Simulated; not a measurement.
# Al2NaS4, PBE0: a self-consistent calculation at fixed positions

Program: an electronic-structure code (development build), plane waves with its own PAW datasets. The cell is a known structure type with other elements put in, then strained and with its atoms displaced. It was generated, and needn't be a real material.

## Input

Lengths are in Å, energies in eV and positions fractional. Keys for the starting density, mixing and convergence are left out.

```yaml
crystal:
  lattice:
    - [0.002534, 5.506331, 0.001218]
    - [5.565255, 0.002534, -0.094945]
    - [2.872646, 2.753294, -5.171613]
  atoms:
    - { symbol: Al, position: [0.506965, 0.521864, 0.971927] }
    - { symbol: Na, position: [0.98673, 0.980839, 0.983372] }
    - { symbol: Al, position: [0.746226, 0.235779, 0.507689] }
    - { symbol: S, position: [0.373874, 0.401176, 0.739399] }
    - { symbol: S, position: [0.55635, 0.138248, 0.268743] }
    - { symbol: S, position: [0.874555, 0.861822, 0.703616] }
    - { symbol: S, position: [0.123783, 0.622838, 0.274894] }
kpoints:
  mp_grid: { grid: [2, 2, 2], shift: [0, 0, 0] }
magnetization:
  spin_polarized: false
scf:
  occupations: { method: fermi_dirac, width: 0.1139 }
hamiltonian:
  pseudopotentials: { kind: paw }
  xc: pbe0
basis:
  ecutwfc: 420
```

## Result

The hybrid ran on the mesh above. Its free energy and density were then corrected to a 4×4×4 mesh, by adding the change that a PBE run showed between the two meshes.

- Free energy: -6179.0385 eV per cell, -882.7198 eV per atom (its zero depends on the PAW datasets)
- Valence electrons: 39
- k-points at the start of the run: 8
- Spin: not polarised

Electrons near each atom are the smooth valence density's integral over a sphere (radii in Å: Al 1.40, Na 1.40, S 1.32). The spheres may overlap, only waves up to 11 Å⁻¹ are summed, and the values aren't ionic charges.

| Atom | Electrons |
|---|---|
| Al 1 | 2.42 |
| Na 2 | 8.55 |
| Al 3 | 2.18 |
| S 4 | 5.32 |
| S 5 | 5.31 |
| S 6 | 5.49 |
| S 7 | 5.27 |

Long-wave Fourier components of the smooth valence density, as its integral over the cell times exp(-iG·r), in electrons:

| h k l | d, Å | Re | Im |
|---|---|---|---|
| 0 0 1 | 5.122 | 4.90 | 1.03 |
| 0 1 1 | 4.961 | 4.61 | 1.66 |
| 1 0 0 | 4.851 | 5.24 | 0.57 |
| 1 0 1 | 4.849 | 4.00 | 0.34 |
| 0 1 0 | 4.820 | 5.32 | 0.22 |
| 1 1 1 | 3.915 | 7.11 | 1.44 |
| 1 -1 0 | 3.912 | 7.83 | -1.60 |
| 1 1 2 | 3.147 | 8.47 | -7.97 |
| 1 -1 -1 | 3.146 | 9.20 | -11.9 |
| 1 1 0 | 3.075 | 6.70 | 12.2 |
| 1 -1 1 | 3.073 | 5.73 | 11.2 |
| 0 1 2 | 2.956 | 7.49 | 0.91 |
| 1 0 -1 | 2.903 | 6.75 | -1.14 |
| 1 0 2 | 2.902 | 7.97 | 2.41 |

This state isn't known to be the ground state.
